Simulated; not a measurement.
# Ru3B2Ce, PBE: a self-consistent calculation at fixed positions

Program: an electronic-structure code (development build), plane waves with its own PAW datasets. The cell is strained, with displaced atoms. It was generated, and needn't be a real material.

## Input

Lengths are in Å, energies in eV and positions fractional. Keys for the starting density, mixing and convergence are left out.

```yaml
crystal:
  lattice:
    - [5.49877523, 0.00110236, -0.00028637]
    - [-2.74843295, 4.764631, 0.00081886]
    - [-0.00015497, 0.00042221, 2.97785556]
  atoms:
    - { symbol: Ru, position: [0.51195428, 0.00051539, 0.50992212] }
    - { symbol: Ru, position: [0.49766539, 0.49258489, 0.49928857] }
    - { symbol: Ru, position: [0.99902198, 0.49888199, 0.48046317] }
    - { symbol: B, position: [0.32876091, 0.67102542, 0.0125257] }
    - { symbol: B, position: [0.65834804, 0.32388803, 0.97763506] }
    - { symbol: Ce, position: [0.99207658, 0.99636641, 0.99628541] }
kpoints:
  mp_grid: { grid: [4, 4, 6], shift: [0.0, 0.0, 0.0] }
magnetization:
  spin_polarized: false
scf:
  occupations: { method: gaussian, width: 0.2668 }
  lower_state_search: "off"
hamiltonian:
  pseudopotentials: { kind: paw }
  xc: pbe
basis:
  ecutwfc: 420
```

## Result

- Free energy: -24526.4050 eV per cell, -4087.7342 eV per atom (its zero depends on the PAW datasets)
- Energy extrapolated to zero smearing: -24526.3178 eV per cell
- Valence electrons: 66
- k-points at the start of the run: 52
- Spin: not polarised

Electrons near each atom are the smooth valence density's integral over a sphere (radii in Å: Ru 1.40, B 1.15, Ce 1.40). The spheres may overlap, only waves up to 11 Å⁻¹ are summed, and the values aren't ionic charges.

| Atom | Electrons |
|---|---|
| Ru 1 | 15.63 |
| Ru 2 | 15.54 |
| Ru 3 | 15.57 |
| B 4 | 3.21 |
| B 5 | 3.27 |
| Ce 6 | 9.53 |

Long-wave Fourier components of the smooth valence density, as its integral over the cell times exp(-iG·r), in electrons:

| h k l | d, Å | Re | Im |
|---|---|---|---|
| 0 1 0 | 4.765 | -7.00 | -0.59 |
| 1 0 0 | 4.764 | -7.19 | 1.18 |
| 1 -1 0 | 4.762 | -7.27 | 0.69 |
| 0 0 1 | 2.978 | -21.4 | -0.42 |
| 1 1 0 | 2.751 | -2.79 | 1.55 |
| 1 -2 0 | 2.750 | -2.75 | 1.29 |
| 2 -1 0 | 2.749 | -2.90 | -0.71 |
| 0 1 1 | 2.526 | 10.5 | 2.11 |
| 1 0 1 | 2.525 | 9.99 | -1.87 |
| 1 -1 -1 | 2.525 | 9.91 | -0.76 |
| 1 0 -1 | 2.525 | 10.5 | 1.01 |
| 0 1 -1 | 2.525 | 10.0 | -1.07 |
| 1 -1 1 | 2.525 | 10.2 | 0.23 |
| 0 2 0 | 2.383 | 24.0 | 0.84 |

This state isn't known to be the ground state.
